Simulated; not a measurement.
# FeCl2MoO6, r2SCAN: a self-consistent calculation at fixed positions

Program: an electronic-structure code (development build), plane waves with its own PAW datasets. The cell is a crystal's, with a point defect. It was generated, and needn't be a real material.

## Input

Lengths are in Å, energies in eV and positions fractional. Keys for the starting density, mixing and convergence are left out.

```yaml
crystal:
  lattice:
    - [-0.066447, 3.960573, 3.927356]
    - [3.709936, 0.039529, 3.821379]
    - [3.634902, 3.779562, 0.114564]
  atoms:
    - { symbol: Fe, position: [0.204692, 0.302951, 0.278375] }
    - { symbol: Cl, position: [0.776452, 0.764137, 0.7185] }
    - { symbol: Cl, position: [0.525722, 0.503165, 0.497457] }
    - { symbol: Mo, position: [0.019043, 0.002827, 0.030108] }
    - { symbol: O, position: [0.784011, 0.236544, 0.246151] }
    - { symbol: O, position: [0.288642, 0.738741, 0.227123] }
    - { symbol: O, position: [0.255716, 0.763271, 0.721511] }
    - { symbol: O, position: [0.768867, 0.244215, 0.748688] }
    - { symbol: O, position: [0.250522, 0.303081, 0.725147] }
    - { symbol: O, position: [0.756398, 0.826793, 0.214271] }
kpoints:
  mp_grid: { grid: [4, 4, 4], shift: [0.0, 0.0, 0.0] }
magnetization:
  spin_polarized: true
scf:
  occupations: { method: tetrahedron }
hamiltonian:
  pseudopotentials: { kind: paw }
  xc: r2scan
basis:
  ecutwfc: 500
```

## Result

- Free energy: -15014.7499 eV per cell, -1501.4750 eV per atom (its zero depends on the PAW datasets)
- Valence electrons: 80
- k-points at the start of the run: 36
- Spin: collinear
- Total spin moment of the cell: about 4.0 μB

Electrons near each atom are the smooth valence density's integral over a sphere (radii in Å: Fe 1.40, Cl 1.28, Mo 1.40, O 0.95). The spheres may overlap, only waves up to 11 Å⁻¹ are summed, and the values aren't ionic charges. The spin moments are the program's own, from other spheres that don't overlap.

| Atom | Electrons | Spin moment, μB |
|---|---|---|
| Fe 1 | 14.57 | 3.52 |
| Cl 2 | 6.19 | 0.34 |
| Cl 3 | 6.60 | -0.12 |
| Mo 4 | 14.57 | -0.06 |
| O 5 | 5.90 | 0.03 |
| O 6 | 5.73 | 0.04 |
| O 7 | 5.67 | 0.05 |
| O 8 | 5.62 | 0.10 |
| O 9 | 5.66 | -0.02 |
| O 10 | 5.80 | 0.03 |

Long-wave Fourier components of the smooth valence density, as its integral over the cell times exp(-iG·r), in electrons:

| h k l | d, Å | Re | Im |
|---|---|---|---|
| 1 0 0 | 4.508 | 10.5 | -7.93 |
| 1 1 1 | 4.404 | 7.59 | 5.03 |
| 0 1 0 | 4.350 | 2.96 | -7.58 |
| 0 0 1 | 4.234 | 2.07 | -9.68 |
| 1 0 1 | 3.844 | 5.48 | -2.39 |
| 1 1 0 | 3.812 | 6.81 | 1.40 |
| 0 1 1 | 3.704 | 7.09 | 1.88 |
| 2 1 1 | 2.788 | 14.5 | -1.09 |
| 1 -1 0 | 2.719 | 12.5 | 10.9 |
| 1 2 1 | 2.662 | 14.0 | -3.66 |
| 1 0 -1 | 2.651 | 13.0 | 5.28 |
| 0 1 -1 | 2.632 | 15.2 | 2.54 |
| 1 1 2 | 2.618 | 12.5 | -8.59 |
| 2 0 1 | 2.370 | 1.42 | 4.75 |

This state isn't known to be the ground state.
